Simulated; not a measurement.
# Tl2Pr6, PBE: a self-consistent calculation at fixed positions

Program: an electronic-structure code (development build), plane waves with its own PAW datasets. The cell matches entry 1538212 of the Crystallography Open Database, at 1.012 times its volume per atom.

## Input

Lengths are in Å, energies in eV and positions fractional. Keys for the starting density, mixing and convergence are left out.

```yaml
crystal:
  lattice:
    - [4.95406848, 0.0, 0.0]
    - [0.0, 4.95406848, 0.0]
    - [0.0, 0.0, 9.90813696]
  atoms:
    - { symbol: Tl, position: [0.0, 0.0, 0.0] }
    - { symbol: Tl, position: [0.0, 0.0, 0.5] }
    - { symbol: Pr, position: [0.0, 0.5, 0.25], spin: 2.0 }
    - { symbol: Pr, position: [0.0, 0.5, 0.75], spin: 2.0 }
    - { symbol: Pr, position: [0.5, 0.0, 0.25], spin: 2.0 }
    - { symbol: Pr, position: [0.5, 0.0, 0.75], spin: 2.0 }
    - { symbol: Pr, position: [0.5, 0.5, 0.0], spin: 2.0 }
    - { symbol: Pr, position: [0.5, 0.5, 0.5], spin: 2.0 }
kpoints:
  mp_grid: { grid: [4, 4, 2], shift: [0.0, 0.0, 0.0] }
magnetization:
  spin_polarized: true
scf:
  occupations: { method: fermi_dirac }
hamiltonian:
  pseudopotentials: { kind: paw }
  xc: pbe
basis:
  ecutwfc: 420
```

## Result

- Free energy: -64497.6062 eV per cell, -8062.2008 eV per atom (its zero depends on the PAW datasets)
- Energy extrapolated to zero smearing: -64497.0606 eV per cell
- Valence electrons: 104
- k-points at the start of the run: 20 (the crystal's symmetry wasn't imposed)
- Spin: collinear
- Total spin moment of the cell: about 16.2 μB

Electrons near each atom are the smooth valence density's integral over a sphere (radii in Å: Tl 1.40, Pr 1.40). The spheres may overlap, only waves up to 11 Å⁻¹ are summed, and the values aren't ionic charges. The spin moments are the program's own, from other spheres that don't overlap.

| Atom | Electrons | Spin moment, μB |
|---|---|---|
| Tl 1 | 11.39 | -0.04 |
| Tl 2 | 11.39 | -0.04 |
| Pr 3 | 10.52 | 2.48 |
| Pr 4 | 10.52 | 2.48 |
| Pr 5 | 10.52 | 2.48 |
| Pr 6 | 10.52 | 2.48 |
| Pr 7 | 10.52 | 2.48 |
| Pr 8 | 10.52 | 2.48 |

Long-wave Fourier components of the smooth valence density, as its integral over the cell times exp(-iG·r), in electrons:

| h k l | d, Å | Re | Im |
|---|---|---|---|
| 0 0 2 | 4.954 | 1.82 | 0.00 |
| 0 1 0 | 4.954 | 1.83 | 0.00 |
| 1 0 0 | 4.954 | 1.83 | 0.00 |
| 0 1 2 | 3.503 | 2.64 | 0.00 |
| 0 1 -2 | 3.503 | 2.64 | 0.00 |
| 1 0 2 | 3.503 | 2.64 | 0.00 |
| 1 0 -2 | 3.503 | 2.64 | 0.00 |
| 1 1 0 | 3.503 | 2.64 | 0.00 |
| 1 -1 0 | 3.503 | 2.64 | 0.00 |
| 1 1 2 | 2.860 | 44.3 | 0.00 |
| 1 1 -2 | 2.860 | 44.3 | 0.00 |
| 1 -1 2 | 2.860 | 44.3 | 0.00 |
| 1 -1 -2 | 2.860 | 44.3 | 0.00 |
| 0 0 4 | 2.477 | 35.5 | 0.00 |

This state isn't known to be the ground state. An open f shell has many self-consistent states, and a run often ends in a higher one.
